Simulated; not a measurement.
# Ba6S6, r2SCAN: a self-consistent calculation at fixed positions

Program: an electronic-structure code (development build), plane waves with its own PAW datasets. The cell is a slab in vacuum. It was generated, and needn't be a real material.

## Input

Lengths are in Å, energies in eV and positions fractional. Keys for the starting density, mixing and convergence are left out.

```yaml
crystal:
  lattice:
    - [6.367633, 0.0, 0.0]
    - [0.100279, -4.519544, 0.0]
    - [0.0, 0.0, 22.445801]
  atoms:
    - { symbol: Ba, position: [0.295153, 0.292623, 0.05465] }
    - { symbol: Ba, position: [0.755157, 0.775359, 0.155202] }
    - { symbol: Ba, position: [0.182849, 0.238014, 0.250775] }
    - { symbol: Ba, position: [0.679375, 0.746946, 0.360151] }
    - { symbol: Ba, position: [0.221953, 0.240521, 0.446055] }
    - { symbol: Ba, position: [0.803584, 0.735493, 0.55719] }
    - { symbol: S, position: [0.7319, 0.126102, 0.055451] }
    - { symbol: S, position: [0.201775, 0.778219, 0.149762] }
    - { symbol: S, position: [0.740135, 0.206128, 0.242691] }
    - { symbol: S, position: [0.212903, 0.64985, 0.334434] }
    - { symbol: S, position: [0.702752, 0.212138, 0.457312] }
    - { symbol: S, position: [0.209431, 0.76661, 0.568658] }
kpoints:
  mp_grid: { grid: [3, 4, 1], shift: [0.0, 0.5, 0.0] }
magnetization:
  spin_polarized: false
scf:
  occupations: { method: methfessel_paxton, width: 0.0414 }
  lower_state_search: "off"
hamiltonian:
  pseudopotentials: { kind: paw }
  xc: r2scan
basis:
  ecutwfc: 500
```

## Result

- Free energy: -41244.6042 eV per cell, -3437.0504 eV per atom (its zero depends on the PAW datasets)
- Energy extrapolated to zero smearing: -41244.6042 eV per cell
- Valence electrons: 96
- k-points at the start of the run: 6
- Spin: not polarised

Electrons near each atom are the smooth valence density's integral over a sphere (radii in Å: Ba 1.40, S 1.32). The spheres may overlap, only waves up to 11 Å⁻¹ are summed, and the values aren't ionic charges.

| Atom | Electrons |
|---|---|
| Ba 1 | 7.35 |
| Ba 2 | 7.48 |
| Ba 3 | 7.46 |
| Ba 4 | 7.34 |
| Ba 5 | 7.32 |
| Ba 6 | 7.43 |
| S 7 | 5.32 |
| S 8 | 5.37 |
| S 9 | 5.39 |
| S 10 | 5.40 |
| S 11 | 5.35 |
| S 12 | 5.30 |

Long-wave Fourier components of the smooth valence density, as its integral over the cell times exp(-iG·r), in electrons:

| h k l | d, Å | Re | Im |
|---|---|---|---|
| 0 0 1 | 22.446 | -14.6 | -45.5 |
| 0 0 2 | 11.223 | 9.56 | -11.8 |
| 0 0 3 | 7.482 | -7.80 | -3.96 |
| 1 0 0 | 6.366 | 3.46 | 0.30 |
| 1 0 1 | 6.125 | -3.71 | -1.71 |
| 1 0 -1 | 6.125 | -2.80 | -0.72 |
| 0 0 4 | 5.612 | 0.05 | -11.0 |
| 1 0 2 | 5.537 | -1.14 | -3.31 |
| 1 0 -2 | 5.537 | -4.42 | 5.30 |
| 1 0 3 | 4.848 | -4.94 | 3.72 |
| 1 0 -3 | 4.848 | -4.61 | -12.3 |
| 0 1 0 | 4.519 | 3.60 | 0.84 |
| 0 0 5 | 4.489 | 3.27 | -1.25 |
| 0 1 1 | 4.431 | -1.44 | -9.54 |

This state isn't known to be the ground state.
